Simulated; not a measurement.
# AgMg2Pr, PBE with spin-orbit coupling: a self-consistent calculation at fixed positions

Program: an electronic-structure code (development build), plane waves with its own PAW datasets. The cell is strained, with displaced atoms. It was generated, and needn't be a real material.

## Input

Lengths are in Å, energies in eV and positions fractional. Keys for the starting density, mixing and convergence are left out.

```yaml
crystal:
  lattice:
    - [-0.003919, 3.668788, 3.633404]
    - [3.668178, 0.049531, 3.579953]
    - [3.704777, 3.651936, 0.012933]
  atoms:
    - { symbol: Ag, position: [0.97567, 0.998347, 0.000628] }
    - { symbol: Mg, position: [0.242068, 0.242466, 0.269709] }
    - { symbol: Mg, position: [0.733868, 0.754447, 0.76163] }
    - { symbol: Pr, position: [0.482383, 0.507864, 0.510895], spin: 2, spin_axis: [-0.00076, 0.71052, 0.70367] }
kpoints:
  mp_grid: { grid: [4, 4, 4], shift: [0.0, 0.5, 0.5] }
magnetization:
  noncollinear: true
  spin_orbit: true
scf:
  occupations: { method: fermi_dirac }
hamiltonian:
  pseudopotentials: { kind: paw_fr }
  xc: pbe
basis:
  ecutwfc: 420
```

## Result

- Free energy: -18382.0228 eV per cell, -4595.5057 eV per atom (its zero depends on the PAW datasets)
- Energy extrapolated to zero smearing: -18381.9109 eV per cell
- Valence electrons: 52
- k-points at the start of the run: 64
- Spin: spinor wavefunctions
- Total spin moment of the cell: about (1.7, 1.0, 1.2) μB

Electrons near each atom are the smooth valence density's integral over a sphere (radii in Å: Ag 1.40, Mg 1.40, Pr 1.40). The spheres may overlap, only waves up to 11 Å⁻¹ are summed, and the values aren't ionic charges. The spin moments are the program's own, under a smooth weight round each atom that overlaps its neighbours', so an atom can show some of a neighbour's spin and they needn't add up to the total.

| Atom | Electrons | Spin moment (x, y, z), μB |
|---|---|---|
| Ag 1 | 17.98 | 0.00, 0.00, 0.00 |
| Mg 2 | 8.93 | 0.01, 0.01, 0.01 |
| Mg 3 | 8.93 | 0.01, 0.01, 0.01 |
| Pr 4 | 10.51 | 1.40, 0.86, 1.01 |

Long-wave Fourier components of the smooth valence density, as its integral over the cell times exp(-iG·r), in electrons:

| h k l | d, Å | Re | Im |
|---|---|---|---|
| 1 0 0 | 4.233 | 6.63 | 1.40 |
| 1 1 1 | 4.227 | 7.20 | 2.50 |
| 0 0 1 | 4.206 | 6.80 | 0.54 |
| 0 1 0 | 4.150 | 7.82 | 0.56 |
| 0 1 1 | 3.688 | 6.13 | 0.61 |
| 1 0 1 | 3.635 | 5.83 | 2.77 |
| 1 1 0 | 3.600 | 5.74 | 1.43 |
| 1 1 2 | 2.601 | 28.6 | -0.08 |
| 1 0 -1 | 2.591 | 28.4 | 4.82 |
| 2 1 1 | 2.582 | 28.1 | 4.69 |
| 1 -1 0 | 2.577 | 28.4 | 3.14 |
| 1 2 1 | 2.562 | 28.3 | 1.57 |
| 0 1 -1 | 2.534 | 28.1 | 1.64 |
| 0 1 2 | 2.225 | 6.35 | 0.62 |

This state isn't known to be the ground state. An open f shell has many self-consistent states, and a run often ends in a higher one.
